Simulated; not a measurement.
# Sn2S2Ni3, r2SCAN +U: a self-consistent calculation at fixed positions

Program: an electronic-structure code (development build), plane waves with its own PAW datasets. The cell is strained, with displaced atoms. It was generated, and needn't be a real material.

## Input

Lengths are in Å, energies in eV and positions fractional. Keys for the starting density, mixing and convergence are left out.

```yaml
crystal:
  lattice:
    - [2.770667, 1.586321, 4.485243]
    - [-2.822941, 1.62137, 4.505142]
    - [0.004216, -3.201278, 4.492892]
  atoms:
    - { symbol: Sn, position: [0.497036, 0.480111, 0.515648] }
    - { symbol: S, position: [0.27508, 0.18222, 0.204579] }
    - { symbol: S, position: [0.781104, 0.776715, 0.812822] }
    - { symbol: Ni, position: [0.477516, 0.515233, 0.028799] }
    - { symbol: Ni, position: [0.006725, 0.47654, 0.477982] }
    - { symbol: Ni, position: [0.509946, 0.023957, 0.454195] }
    - { symbol: Sn, position: [0.967743, 0.016518, 0.013601] }
kpoints:
  mp_grid: { grid: [4, 4, 4], shift: [0.0, 0.5, 0.0] }
magnetization:
  spin_polarized: true
scf:
  occupations: { method: fermi_dirac }
hamiltonian:
  pseudopotentials: { kind: paw }
  xc: r2scan
  hubbard:
    projectors: all-electron-ortho-atomic
    sites: [{ species: Ni, l: d, u_eff: 2.83 }]
basis:
  ecutwfc: 500
```

## Result

- Free energy: -31422.6294 eV per cell, -4488.9471 eV per atom (its zero depends on the PAW datasets)
- Energy extrapolated to zero smearing: -31422.5929 eV per cell
- Valence electrons: 94
- k-points at the start of the run: 32
- Spin: collinear
- Total spin moment of the cell: about 0.0 μB

Electrons near each atom are the smooth valence density's integral over a sphere (radii in Å: Sn 1.40, S 1.32, Ni 1.38). The spheres may overlap, only waves up to 11 Å⁻¹ are summed, and the values aren't ionic charges. The spin moments are the program's own, from other spheres that don't overlap.

| Atom | Electrons | Spin moment, μB |
|---|---|---|
| Sn 1 | 12.12 | -0.01 |
| S 2 | 5.78 | -0.01 |
| S 3 | 5.33 | -0.01 |
| Ni 4 | 17.95 | -0.44 |
| Ni 5 | 17.68 | 0.59 |
| Ni 6 | 18.17 | -0.10 |
| Sn 7 | 12.17 | -0.01 |

Long-wave Fourier components of the smooth valence density, as the integral over the cell of the density times exp(-iG·r), in electrons:

| h k l | d, Å | Re | Im |
|---|---|---|---|
| 0 1 0 | 4.582 | -13.3 | -5.30 |
| 0 0 1 | 4.525 | -12.4 | -9.54 |
| 1 0 0 | 4.520 | -15.7 | 0.02 |
| 1 1 1 | 4.494 | 41.6 | 3.02 |
| 1 0 1 | 3.930 | -2.62 | 4.52 |
| 0 1 1 | 3.925 | -1.52 | 4.35 |
| 1 1 0 | 3.914 | -2.25 | 5.03 |
| 1 -1 0 | 2.797 | 5.71 | 4.55 |
| 0 1 -1 | 2.795 | 7.54 | 7.04 |
| 1 2 1 | 2.779 | 5.78 | -2.38 |
| 1 0 -1 | 2.765 | 5.88 | -3.89 |
| 1 1 2 | 2.758 | 5.43 | -15.1 |
| 2 1 1 | 2.753 | 4.69 | 3.50 |
| 1 -1 1 | 2.389 | 35.2 | 7.14 |

This state isn't known to be the ground state.
